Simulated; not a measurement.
# PdHf2, a composed functional: a self-consistent calculation at fixed positions

Program: an electronic-structure code (development build), plane waves with its own PAW datasets. The cell matches entry 1522586 of the Crystallography Open Database, at 1.011 times its volume per atom.

## Input

Lengths are in Å, energies in eV and positions fractional. Keys for the starting density, mixing and convergence are left out.

```yaml
crystal:
  lattice:
    - [0.0, 3.262936, 0.0]
    - [3.262936, 0.0, 0.0]
    - [1.631468, 1.631468, -5.550805]
  atoms:
    - { symbol: Pd, position: [0.0, 0.0, 0.0] }
    - { symbol: Hf, position: [0.33, 0.33, 0.34] }
    - { symbol: Hf, position: [0.67, 0.67, 0.66] }
kpoints:
  mp_grid: { grid: [4, 4, 2], shift: [0, 0, 0] }
magnetization:
  spin_polarized: false
scf:
  occupations: { method: gaussian, width: 0.2116 }
hamiltonian:
  pseudopotentials: { kind: paw }
  xc:
    exchange: pbe
    correlation: pbe
    exx: [{ coeff: 0.186, omega: 1.169 }, { coeff: 0.098 }]
basis:
  ecutwfc: 420
```

## Result

The hybrid ran on the mesh above. Its free energy and density were then corrected to a 6×6×3 mesh, by adding the change that a PBE run showed between the two meshes.

- Free energy: -38416.7914 eV per cell, -12805.5971 eV per atom (its zero depends on the PAW datasets)
- Valence electrons: 70
- k-points at the start of the run: 14
- Spin: not polarised

Electrons near each atom are the smooth valence density's integral over a sphere (radii in Å: Pd 1.40, Hf 1.40). The spheres may overlap, only waves up to 11 Å⁻¹ are summed, and the values aren't ionic charges.

| Atom | Electrons |
|---|---|
| Pd 1 | 17.31 |
| Hf 2 | 24.04 |
| Hf 3 | 24.04 |

Long-wave Fourier components of the smooth valence density, as its integral over the cell times exp(-iG·r), in electrons:

| h k l | d, Å | Re | Im |
|---|---|---|---|
| 0 0 1 | 5.551 | -8.68 | 0.00 |
| 0 1 0 | 3.131 | -5.07 | 0.00 |
| 1 0 0 | 3.131 | -5.07 | 0.00 |
| 0 1 1 | 3.131 | -5.07 | 0.00 |
| 1 0 1 | 3.131 | -5.07 | 0.00 |
| 0 0 2 | 2.775 | -2.94 | 0.00 |
| 0 1 2 | 2.447 | 39.3 | 0.00 |
| 0 1 -1 | 2.447 | 39.3 | 0.00 |
| 1 0 2 | 2.447 | 39.3 | 0.00 |
| 1 0 -1 | 2.447 | 39.3 | 0.00 |
| 1 1 1 | 2.307 | 37.0 | 0.00 |
| 1 -1 0 | 2.307 | 37.0 | 0.00 |
| 1 1 0 | 2.131 | -5.78 | 0.00 |
| 1 1 2 | 2.131 | -5.79 | 0.00 |

This state isn't known to be the ground state.
